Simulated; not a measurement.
# Ga2Pr, PBE with spin-orbit coupling: a self-consistent calculation at fixed positions

Program: an electronic-structure code (development build), plane waves with its own PAW datasets. The cell matches entry 1523114 of the Crystallography Open Database, at 0.997 times its volume per atom.

## Input

Lengths are in Å, energies in eV and positions fractional. Keys for the starting density, mixing and convergence are left out.

```yaml
crystal:
  lattice:
    - [4.27624882, 0.0, 0.0]
    - [-2.13812441, 3.70334138, 0.0]
    - [0.0, 0.0, 4.28224356]
  atoms:
    - { symbol: Ga, position: [0.3333, 0.6667, 0.5] }
    - { symbol: Ga, position: [0.6666, 0.3333, 0.5] }
    - { symbol: Pr, position: [0.0, 0.0, 0.0], spin: 2, spin_axis: [-0.57811, 0.57307, 0.58084] }
kpoints:
  mp_grid: { grid: [5, 5, 4], shift: [0.0, 0.0, 0.5] }
magnetization:
  noncollinear: true
  spin_orbit: true
scf:
  occupations: { method: methfessel_paxton, width: 0.0115 }
hamiltonian:
  pseudopotentials: { kind: paw_fr }
  xc: pbe
basis:
  ecutwfc: 420
```

## Result

- Free energy: -14509.1195 eV per cell, -4836.3732 eV per atom (its zero depends on the PAW datasets)
- Energy extrapolated to zero smearing: -14509.1195 eV per cell
- Valence electrons: 39
- k-points at the start of the run: 100
- Spin: spinor wavefunctions
- Total spin moment of the cell: about (1.0, 0.6, 1.6) μB

Electrons near each atom are the smooth valence density's integral over a sphere (radii in Å: Ga 1.40, Pr 1.40). The spheres may overlap, only waves up to 11 Å⁻¹ are summed, and the values aren't ionic charges. The spin moments are the program's own, under a smooth weight round each atom that overlaps its neighbours', so an atom can show some of a neighbour's spin and they needn't add up to the total.

| Atom | Electrons | Spin moment (x, y, z), μB |
|---|---|---|
| Ga 1 | 12.28 | 0.00, 0.00, 0.00 |
| Ga 2 | 12.28 | 0.00, 0.00, 0.00 |
| Pr 3 | 10.41 | 0.93, 0.55, 1.38 |

Long-wave Fourier components of the smooth valence density, as its integral over the cell times exp(-iG·r), in electrons:

| h k l | d, Å | Re | Im |
|---|---|---|---|
| 0 0 1 | 4.282 | -13.1 | 0.00 |
| 0 1 0 | 3.703 | -2.92 | 0.00 |
| 1 0 0 | 3.703 | -2.93 | 0.00 |
| 1 -1 0 | 3.703 | -2.93 | 0.00 |
| 0 1 1 | 2.801 | 13.8 | 0.00 |
| 0 1 -1 | 2.801 | 13.8 | 0.00 |
| 1 0 1 | 2.801 | 13.8 | 0.00 |
| 1 0 -1 | 2.801 | 13.8 | 0.00 |
| 1 -1 1 | 2.801 | 13.8 | 0.00 |
| 1 -1 -1 | 2.801 | 13.8 | 0.00 |
| 0 0 2 | 2.141 | 17.5 | 0.00 |
| 1 1 0 | 2.138 | 17.5 | 0.00 |
| 1 -2 0 | 2.138 | 17.5 | 0.00 |
| 2 -1 0 | 2.138 | 17.5 | 0.01 |

This state isn't known to be the ground state. An open f shell has many self-consistent states, and a run often ends in a higher one.
